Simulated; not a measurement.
# Mg6Ir2, r2SCAN: a self-consistent calculation at fixed positions

Program: an electronic-structure code (development build), plane waves with its own PAW datasets. The cell is strained, with displaced atoms. It was generated, and needn't be a real material.

## Input

Lengths are in Å, energies in eV and positions fractional. Keys for the starting density, mixing and convergence are left out.

```yaml
crystal:
  lattice:
    - [4.526077, -0.051772, -0.039323]
    - [-2.307875, 3.860218, 0.027258]
    - [-0.071135, 0.015868, 8.179979]
  atoms:
    - { symbol: Mg, position: [0.387892, 0.728812, 0.577344] }
    - { symbol: Mg, position: [0.59677, 0.303784, 0.080758] }
    - { symbol: Mg, position: [0.32368, 0.656656, 0.927017] }
    - { symbol: Mg, position: [0.668897, 0.285868, 0.416243] }
    - { symbol: Mg, position: [0.976321, 0.981178, 0.266017] }
    - { symbol: Mg, position: [0.040359, 0.008075, 0.759375] }
    - { symbol: Ir, position: [0.332164, 0.662639, 0.255773] }
    - { symbol: Ir, position: [0.689808, 0.360396, 0.725012] }
kpoints:
  mp_grid: { grid: [5, 5, 3], shift: [0.0, 0.0, 0.5] }
magnetization:
  spin_polarized: false
scf:
  occupations: { method: fermi_dirac }
  lower_state_search: "off"
hamiltonian:
  pseudopotentials: { kind: paw }
  xc: r2scan
basis:
  ecutwfc: 500
```

## Result

- Free energy: -35457.7263 eV per cell, -4432.2158 eV per atom (its zero depends on the PAW datasets)
- Energy extrapolated to zero smearing: -35457.6757 eV per cell
- Valence electrons: 94
- k-points at the start of the run: 38
- Spin: not polarised

Electrons near each atom are the smooth valence density's integral over a sphere (radii in Å: Mg 1.40, Ir 1.40). The spheres may overlap, only waves up to 11 Å⁻¹ are summed, and the values aren't ionic charges.

| Atom | Electrons |
|---|---|
| Mg 1 | 9.19 |
| Mg 2 | 9.06 |
| Mg 3 | 9.07 |
| Mg 4 | 9.27 |
| Mg 5 | 9.31 |
| Mg 6 | 9.29 |
| Ir 7 | 16.14 |
| Ir 8 | 16.10 |

Long-wave Fourier components of the smooth valence density, as its integral over the cell times exp(-iG·r), in electrons:

| h k l | d, Å | Re | Im |
|---|---|---|---|
| 0 0 1 | 8.179 | -3.27 | -0.89 |
| 0 0 2 | 4.090 | -23.2 | -0.60 |
| 1 -1 0 | 3.937 | -12.6 | -0.81 |
| 1 0 0 | 3.858 | -15.1 | -0.83 |
| 0 1 0 | 3.833 | -8.37 | 0.84 |
| 1 -1 -1 | 3.571 | -5.90 | -0.86 |
| 1 -1 1 | 3.524 | 14.0 | -0.39 |
| 1 0 -1 | 3.507 | 7.21 | -7.29 |
| 0 1 1 | 3.476 | 3.71 | -1.39 |
| 1 0 1 | 3.472 | -6.31 | -3.17 |
| 0 1 -1 | 3.466 | -8.80 | 1.54 |
| 1 -1 -2 | 2.860 | -7.82 | 1.26 |
| 1 0 -2 | 2.825 | -17.5 | -7.31 |
| 1 -1 2 | 2.812 | -17.0 | 2.61 |

This state isn't known to be the ground state.
